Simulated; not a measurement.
# Cl2O5Sr3Co2, a composed functional: a self-consistent calculation at fixed positions

Program: an electronic-structure code (development build), plane waves with its own PAW datasets. The cell matches entry 4002301 of the Crystallography Open Database, at 0.976 times its volume per atom.

## Input

Lengths are in Å, energies in eV and positions fractional. Keys for the starting density, mixing and convergence are left out.

```yaml
crystal:
  lattice:
    - [-1.94159372, 1.94159372, 11.9097841]
    - [1.94159372, -1.94159372, 11.9097841]
    - [1.94159372, 1.94159372, -11.9097841]
  atoms:
    - { symbol: Cl, position: [0.29469, 0.29469, 0.0] }
    - { symbol: Cl, position: [0.70531, 0.70531, 0.0] }
    - { symbol: O, position: [0.5, 0.5, 0.0] }
    - { symbol: Sr, position: [0.0, 0.0, 0.0] }
    - { symbol: Sr, position: [0.15723, 0.15723, 0.0] }
    - { symbol: Sr, position: [0.84277, 0.84277, 0.0] }
    - { symbol: Co, position: [0.4219, 0.4219, 0.0] }
    - { symbol: Co, position: [0.5781, 0.5781, 0.0] }
    - { symbol: O, position: [0.0899, 0.5899, 0.5] }
    - { symbol: O, position: [0.5899, 0.0899, 0.5] }
    - { symbol: O, position: [0.9101, 0.4101, 0.5] }
    - { symbol: O, position: [0.4101, 0.9101, 0.5] }
kpoints:
  mp_grid: { grid: [5, 5, 7], shift: [0.5, 0.5, 0.5] }
magnetization:
  spin_polarized: false
scf:
  occupations: { method: fermi_dirac }
  lower_state_search: "off"
hamiltonian:
  pseudopotentials: { kind: paw }
  xc:
    exchange: { pbe: { weight: 1.0, kappa: 1.218, mu: 0.1653 } }
    correlation: pbe
basis:
  ecutwfc: 420
```

## Result

- Free energy: -25724.9720 eV per cell, -2143.7477 eV per atom (its zero depends on the PAW datasets)
- Energy extrapolated to zero smearing: -25724.7958 eV per cell
- Valence electrons: 108
- k-points at the start of the run: 54
- Spin: not polarised

Electrons near each atom are the smooth valence density's integral over a sphere (radii in Å: Cl 1.28, O 0.95, Sr 1.40, Co 1.39). The spheres may overlap, only waves up to 11 Å⁻¹ are summed, and the values aren't ionic charges.

| Atom | Electrons |
|---|---|
| Cl 1 | 6.27 |
| Cl 2 | 6.27 |
| O 3 | 5.66 |
| Sr 4 | 7.98 |
| Sr 5 | 8.10 |
| Sr 6 | 8.10 |
| Co 7 | 17.31 |
| Co 8 | 17.31 |
| O 9 | 5.64 |
| O 10 | 5.64 |
| O 11 | 5.64 |
| O 12 | 5.64 |

Long-wave Fourier components of the smooth valence density, as its integral over the cell times exp(-iG·r), in electrons:

| h k l | d, Å | Re | Im |
|---|---|---|---|
| 1 1 -1 | 11.910 | 25.1 | 0.00 |
| 2 2 -2 | 5.955 | -18.5 | 0.00 |
| 3 3 -3 | 3.970 | -23.6 | 0.00 |
| 0 1 0 | 3.833 | -19.4 | 0.00 |
| 0 1 -1 | 3.833 | -19.4 | 0.00 |
| 1 0 0 | 3.833 | -19.4 | 0.00 |
| 1 0 -1 | 3.833 | -19.4 | 0.00 |
| 1 2 -2 | 3.488 | -6.50 | 0.00 |
| 1 2 -1 | 3.488 | -6.50 | 0.00 |
| 2 1 -2 | 3.488 | -6.50 | 0.00 |
| 2 1 -1 | 3.488 | -6.50 | 0.00 |
| 2 3 -3 | 3.010 | 14.4 | 0.00 |
| 2 3 -2 | 3.010 | 14.4 | 0.00 |
| 3 2 -3 | 3.010 | 14.4 | 0.00 |

This state isn't known to be the ground state.
